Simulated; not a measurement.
# AgNMn3C, HSE06: a self-consistent calculation at fixed positions

Program: an electronic-structure code (development build), plane waves with its own PAW datasets. The cell is a crystal's, with a point defect. It was generated, and needn't be a real material.

## Input

Lengths are in Å, energies in eV and positions fractional. Keys for the starting density, mixing and convergence are left out.

```yaml
crystal:
  lattice:
    - [4.156688, -0.000568, 0.019782]
    - [-0.000568, 4.293396, -0.07627]
    - [0.019782, -0.07627, 4.095741]
  atoms:
    - { symbol: Ag, position: [0.003002, 0.001449, 0.992331] }
    - { symbol: "N", position: [0.495656, 0.501038, 0.493014] }
    - { symbol: Mn, position: [0.997409, 0.508768, 0.509835], spin: 4.5 }
    - { symbol: Mn, position: [0.509031, 0.999419, 0.496624], spin: 4.5 }
    - { symbol: Mn, position: [0.493889, 0.502057, 0.000301], spin: 4.5 }
    - { symbol: C, position: [0.029523, 0.985067, 0.467691] }
kpoints:
  mp_grid: { grid: [4, 4, 5], shift: [0, 0, 0] }
magnetization:
  spin_polarized: true
scf:
  occupations: { method: gaussian, width: 0.0237 }
hamiltonian:
  pseudopotentials: { kind: paw }
  xc: hse06
basis:
  ecutwfc: 420
```

## Result

- Free energy: -19921.5852 eV per cell, -3320.2642 eV per atom (its zero depends on the PAW datasets)
- Energy extrapolated to zero smearing: -19921.5850 eV per cell
- Valence electrons: 73
- k-points at the start of the run: 42
- Spin: collinear
- Total spin moment of the cell: about 3.1 μB

Electrons near each atom are the smooth valence density's integral over a sphere (radii in Å: Ag 1.40, N 1.02, Mn 1.40, C 1.06). The spheres may overlap, only waves up to 11 Å⁻¹ are summed, and the values aren't ionic charges. The spin moments are the program's own, from other spheres that don't overlap.

| Atom | Electrons | Spin moment, μB |
|---|---|---|
| Ag 1 | 18.55 | -0.06 |
| N 2 | 5.00 | -0.02 |
| Mn 3 | 14.62 | 3.55 |
| Mn 4 | 14.64 | 3.43 |
| Mn 5 | 14.32 | -3.74 |
| C 6 | 4.00 | -0.28 |

Long-wave Fourier components of the smooth valence density, as its integral over the cell times exp(-iG·r), in electrons:

| h k l | d, Å | Re | Im |
|---|---|---|---|
| 0 1 0 | 4.291 | 2.12 | 1.07 |
| 1 0 0 | 4.157 | 2.01 | -0.56 |
| 0 0 1 | 4.094 | -4.14 | 0.39 |
| 0 1 -1 | 3.017 | 3.34 | -0.28 |
| 1 -1 0 | 2.986 | 7.97 | -0.28 |
| 1 1 0 | 2.986 | 8.04 | 0.71 |
| 1 0 1 | 2.931 | 3.24 | 0.32 |
| 0 1 1 | 2.910 | 3.26 | -1.38 |
| 1 0 -1 | 2.903 | 3.37 | -1.97 |
| 1 -1 1 | 2.450 | 32.9 | 0.52 |
| 1 1 -1 | 2.434 | 32.8 | -0.42 |
| 1 1 1 | 2.391 | 32.3 | -1.12 |
| 1 -1 -1 | 2.376 | 32.2 | 1.18 |
| 0 2 0 | 2.146 | 37.0 | -0.96 |

This state isn't known to be the ground state.
